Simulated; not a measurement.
# Ge6Bi3, a composed functional: a self-consistent calculation at fixed positions

Program: an electronic-structure code (development build), plane waves with its own PAW datasets. The cell is a known structure type with other elements put in, then strained and with its atoms displaced. It was generated, and needn't be a real material.

## Input

Lengths are in Å, energies in eV and positions fractional. Keys for the starting density, mixing and convergence are left out.

```yaml
crystal:
  lattice:
    - [2.703293, 4.608273, -0.016716]
    - [-2.631678, 4.566926, 0.040295]
    - [-0.077699, 0.018553, 7.35721]
  atoms:
    - { symbol: Ge, position: [0.155342, 0.135204, 0.517277] }
    - { symbol: Ge, position: [0.746, 0.383698, 0.844313] }
    - { symbol: Ge, position: [0.761083, 0.035705, 0.1401] }
    - { symbol: Ge, position: [0.88426, 0.851889, 0.548776] }
    - { symbol: Ge, position: [0.112638, 0.721879, 0.852945] }
    - { symbol: Ge, position: [0.40866, 0.728453, 0.166066] }
    - { symbol: Bi, position: [0.469666, 0.514054, 0.445415] }
    - { symbol: Bi, position: [0.524107, 0.96096, 0.813667] }
    - { symbol: Bi, position: [0.984856, 0.561081, 0.191961] }
kpoints:
  mp_grid: { grid: [4, 4, 3], shift: [0.0, 0.0, 0.0] }
magnetization:
  spin_polarized: false
scf:
  occupations: { method: fermi_dirac }
  lower_state_search: "off"
hamiltonian:
  pseudopotentials: { kind: paw }
  xc: { exchange: rpbe, correlation: pbe }
basis:
  ecutwfc: 420
```

## Result

- Free energy: -63029.9467 eV per cell, -7003.3274 eV per atom (its zero depends on the PAW datasets)
- Energy extrapolated to zero smearing: -63029.8756 eV per cell
- Valence electrons: 129
- k-points at the start of the run: 26
- Spin: not polarised

Electrons near each atom are the smooth valence density's integral over a sphere (radii in Å: Ge 1.40, Bi 1.40). The spheres may overlap, only waves up to 11 Å⁻¹ are summed, and the values aren't ionic charges.

| Atom | Electrons |
|---|---|
| Ge 1 | 12.86 |
| Ge 2 | 12.80 |
| Ge 3 | 13.28 |
| Ge 4 | 13.11 |
| Ge 5 | 12.98 |
| Ge 6 | 13.28 |
| Bi 7 | 13.10 |
| Bi 8 | 13.05 |
| Bi 9 | 13.22 |

Long-wave Fourier components of the smooth valence density, as its integral over the cell times exp(-iG·r), in electrons:

| h k l | d, Å | Re | Im |
|---|---|---|---|
| 0 0 1 | 7.356 | 2.00 | 0.58 |
| 1 0 0 | 4.643 | 4.05 | 8.11 |
| 1 1 0 | 4.587 | 10.3 | 7.46 |
| 0 1 0 | 4.580 | 3.22 | 21.0 |
| 1 0 -1 | 3.954 | -1.83 | 8.76 |
| 0 1 1 | 3.925 | 1.48 | 15.9 |
| 1 1 1 | 3.902 | 1.90 | 1.45 |
| 1 0 1 | 3.898 | -6.77 | 12.5 |
| 1 1 -1 | 3.883 | -1.35 | 5.62 |
| 0 1 -1 | 3.852 | -8.03 | -0.65 |
| 0 0 2 | 3.678 | -1.39 | -1.63 |
| 1 0 -2 | 2.905 | 2.21 | 1.36 |
| 0 1 2 | 2.897 | 13.0 | -23.5 |
| 1 1 2 | 2.877 | 12.2 | 8.17 |

This state isn't known to be the ground state.
